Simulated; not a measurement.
# Te2OsSc6, r2SCAN: a self-consistent calculation at fixed positions

Program: an electronic-structure code (development build), plane waves with its own PAW datasets. The cell is a slab in vacuum. It was generated, and needn't be a real material.

## Input

Lengths are in Å, energies in eV and positions fractional. Keys for the starting density, mixing and convergence are left out.

```yaml
crystal:
  lattice:
    - [7.712254, 0.0, 0.0]
    - [0.024122, -3.939827, 0.0]
    - [0.0, 0.0, 19.536596]
  atoms:
    - { symbol: Te, position: [0.935032, 0.985385, 0.187113] }
    - { symbol: Te, position: [0.438322, 0.999354, 0.070126] }
    - { symbol: Os, position: [0.441609, 0.480176, 0.298822] }
    - { symbol: Sc, position: [0.032479, 0.491571, 0.294259] }
    - { symbol: Sc, position: [0.132, 0.504005, 0.091646] }
    - { symbol: Sc, position: [0.627259, 0.496559, 0.166113] }
    - { symbol: Sc, position: [0.669439, 0.993249, 0.2967] }
    - { symbol: Sc, position: [0.311635, 0.987851, 0.217575] }
    - { symbol: Sc, position: [0.81513, 0.99754, 0.039766] }
kpoints:
  mp_grid: { grid: [3, 5, 1], shift: [0.5, 0.0, 0.0] }
magnetization:
  spin_polarized: false
scf:
  occupations: { method: fermi_dirac }
  lower_state_search: "off"
hamiltonian:
  pseudopotentials: { kind: paw }
  xc: r2scan
basis:
  ecutwfc: 500
```

## Result

- Free energy: -38231.9763 eV per cell, -4247.9974 eV per atom (its zero depends on the PAW datasets)
- Energy extrapolated to zero smearing: -38231.8236 eV per cell
- Valence electrons: 114
- k-points at the start of the run: 8
- Spin: not polarised

Electrons near each atom are the smooth valence density's integral over a sphere (radii in Å: Te 1.40, Os 1.40, Sc 1.40). The spheres may overlap, only waves up to 11 Å⁻¹ are summed, and the values aren't ionic charges.

| Atom | Electrons |
|---|---|
| Te 1 | 14.28 |
| Te 2 | 14.22 |
| Os 3 | 14.78 |
| Sc 4 | 9.33 |
| Sc 5 | 9.35 |
| Sc 6 | 9.42 |
| Sc 7 | 9.58 |
| Sc 8 | 9.58 |
| Sc 9 | 9.31 |

Long-wave Fourier components of the smooth valence density, as its integral over the cell times exp(-iG·r), in electrons:

| h k l | d, Å | Re | Im |
|---|---|---|---|
| 0 0 1 | 19.537 | 36.6 | -85.6 |
| 0 0 2 | 9.768 | -32.1 | -29.9 |
| 1 0 0 | 7.712 | -9.06 | 1.23 |
| 1 0 1 | 7.173 | 0.85 | 7.92 |
| 1 0 -1 | 7.173 | 1.25 | -5.68 |
| 0 0 3 | 6.512 | 6.46 | 4.56 |
| 1 0 2 | 6.053 | 1.54 | -3.86 |
| 1 0 -2 | 6.053 | 2.42 | 5.83 |
| 1 0 3 | 4.976 | -12.5 | 0.82 |
| 1 0 -3 | 4.976 | -9.52 | -0.80 |
| 0 0 4 | 4.884 | 9.59 | -27.6 |
| 1 0 4 | 4.126 | -6.64 | 16.0 |
| 1 0 -4 | 4.126 | 4.54 | -13.9 |
| 0 1 0 | 3.940 | 11.4 | 0.31 |

This state isn't known to be the ground state.
